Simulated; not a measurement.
# S4Cs2Pd3, a composed functional: a self-consistent calculation at fixed positions

Program: an electronic-structure code (development build), plane waves with its own PAW datasets. The cell matches entry 1534322 of the Crystallography Open Database, at 1.043 times its volume per atom.

## Input

Lengths are in Å, energies in eV and positions fractional. Keys for the starting density, mixing and convergence are left out.

```yaml
crystal:
  lattice:
    - [3.180604, 0.0, 5.382398]
    - [3.181871, -7.109137, 0.0]
    - [3.183139, 0.0, -5.382398]
  atoms:
    - { symbol: S, position: [0.557, 0.214, 0.22] }
    - { symbol: S, position: [0.229, 0.214, 0.566] }
    - { symbol: S, position: [0.443, 0.786, 0.78] }
    - { symbol: S, position: [0.771, 0.786, 0.434] }
    - { symbol: Cs, position: [0.163, 0.674, 0.163] }
    - { symbol: Cs, position: [0.837, 0.326, 0.837] }
    - { symbol: Pd, position: [0.5, 0.0, 0.5] }
    - { symbol: Pd, position: [0.0, 0.0, 0.5] }
    - { symbol: Pd, position: [0.5, 0.0, 0.0] }
kpoints:
  mp_grid: { grid: [2, 2, 2], shift: [0, 0, 0] }
magnetization:
  spin_polarized: false
scf:
  occupations: { method: fermi_dirac, width: 0.0604 }
hamiltonian:
  pseudopotentials: { kind: paw }
  xc:
    exchange: pbe
    correlation: pbe
    exx: { coeff: 0.411, omega: 0.108 }
basis:
  ecutwfc: 420
```

## Result

The hybrid ran on the mesh above. Its free energy and density were then corrected to a 4×3×4 mesh, by adding the change that a PBE run showed between the two meshes.

- Free energy: -35909.2811 eV per cell, -3989.9201 eV per atom (its zero depends on the PAW datasets)
- Valence electrons: 96
- k-points at the start of the run: 6
- Spin: not polarised

Electrons near each atom are the smooth valence density's integral over a sphere (radii in Å: S 1.32, Cs 1.40, Pd 1.40). The spheres may overlap, only waves up to 11 Å⁻¹ are summed, and the values aren't ionic charges.

| Atom | Electrons |
|---|---|
| S 1 | 5.44 |
| S 2 | 5.44 |
| S 3 | 5.44 |
| S 4 | 5.44 |
| Cs 5 | 6.70 |
| Cs 6 | 6.70 |
| Pd 7 | 17.50 |
| Pd 8 | 17.44 |
| Pd 9 | 17.54 |

Long-wave Fourier components of the smooth valence density, as the integral over the cell of the density times exp(-iG·r), in electrons:

| h k l | d, Å | Re | Im |
|---|---|---|---|
| 0 1 0 | 7.109 | 47.7 | 0.00 |
| 1 0 -1 | 5.382 | -13.2 | 0.00 |
| 0 0 1 | 5.112 | -15.9 | 0.00 |
| 0 1 1 | 5.112 | -15.9 | 0.00 |
| 1 0 0 | 5.111 | -16.6 | 0.00 |
| 1 1 0 | 5.111 | -16.6 | 0.00 |
| 1 -1 -1 | 4.291 | -20.7 | 0.00 |
| 1 1 -1 | 4.291 | -20.7 | 0.00 |
| 0 1 -1 | 3.584 | -18.4 | 0.00 |
| 0 2 1 | 3.584 | -18.4 | 0.00 |
| 1 2 0 | 3.584 | -18.1 | 0.00 |
| 1 -1 0 | 3.584 | -18.1 | 0.00 |
| 0 2 0 | 3.555 | 22.4 | 0.00 |
| 1 1 1 | 3.182 | 5.92 | 0.00 |

This state isn't known to be the ground state.
